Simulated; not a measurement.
# Ge2Al2Co, a composed functional +U: a self-consistent calculation at fixed positions

Program: an electronic-structure code (development build), plane waves with its own PAW datasets. The cell is a known structure type with other elements put in, then strained and with its atoms displaced. It was generated, and needn't be a real material.

## Input

Lengths are in Å, energies in eV and positions fractional. Keys for the starting density, mixing and convergence are left out.

```yaml
crystal:
  lattice:
    - [2.047792, 3.533535, -0.03215]
    - [-1.994586, 3.502817, -0.013062]
    - [-0.030548, -0.041775, 6.52112]
  atoms:
    - { symbol: Ge, position: [0.334962, 0.343251, 0.27141] }
    - { symbol: Ge, position: [0.667679, 0.613847, 0.747496] }
    - { symbol: Al, position: [0.316024, 0.304154, 0.605306] }
    - { symbol: Al, position: [0.590684, 0.795238, 0.337116] }
    - { symbol: Co, position: [0.000251, 0.066993, 0.028658] }
kpoints:
  mp_grid: { grid: [5, 5, 3], shift: [0.5, 0.5, 0.5] }
magnetization:
  spin_polarized: false
scf:
  occupations: { method: fermi_dirac }
  lower_state_search: "off"
hamiltonian:
  pseudopotentials: { kind: paw }
  xc: { exchange: { rpbe: 0.55, rpw86: 0.45 }, correlation: pbe }
  hubbard:
    projectors: all-electron-ortho-atomic
    sites: [{ species: Co, l: d, u_eff: 4.39 }]
basis:
  ecutwfc: 420
```

## Result

- Free energy: -14845.5587 eV per cell, -2969.1117 eV per atom (its zero depends on the PAW datasets)
- Energy extrapolated to zero smearing: -14845.5200 eV per cell
- Valence electrons: 51
- k-points at the start of the run: 38
- Spin: not polarised

Electrons near each atom are the smooth valence density's integral over a sphere (radii in Å: Ge 1.40, Al 1.40, Co 1.39). The spheres may overlap, only waves up to 11 Å⁻¹ are summed, and the values aren't ionic charges.

| Atom | Electrons |
|---|---|
| Ge 1 | 13.56 |
| Ge 2 | 13.03 |
| Al 3 | 2.51 |
| Al 4 | 2.67 |
| Co 5 | 16.13 |

Eigenvalues of the Hubbard occupation matrices (for one spin):

- Co 5 3d: 0.26 0.82 0.95 0.96 0.98

Long-wave Fourier components of the smooth valence density, as its integral over the cell times exp(-iG·r), in electrons:

| h k l | d, Å | Re | Im |
|---|---|---|---|
| 0 0 1 | 6.521 | 10.9 | -3.21 |
| 1 0 0 | 3.528 | 1.81 | -0.34 |
| 1 1 0 | 3.518 | 4.33 | -6.34 |
| 0 1 0 | 3.482 | -1.48 | -7.48 |
| 0 0 2 | 3.260 | -7.81 | -2.33 |
| 1 0 -1 | 3.122 | 30.5 | 3.17 |
| 1 1 -1 | 3.112 | -4.32 | -6.79 |
| 1 0 1 | 3.084 | -2.65 | -0.66 |
| 1 1 1 | 3.080 | 29.6 | -6.01 |
| 0 1 1 | 3.074 | -2.46 | -8.44 |
| 0 1 -1 | 3.069 | 27.1 | 0.47 |
| 1 0 -2 | 2.412 | 16.5 | 4.68 |
| 1 1 -2 | 2.406 | 18.4 | 1.25 |
| 0 1 2 | 2.382 | 20.5 | -7.61 |

A later search on this cell and these settings reached a state 1.4 meV per atom lower, so the state above isn't the ground state.
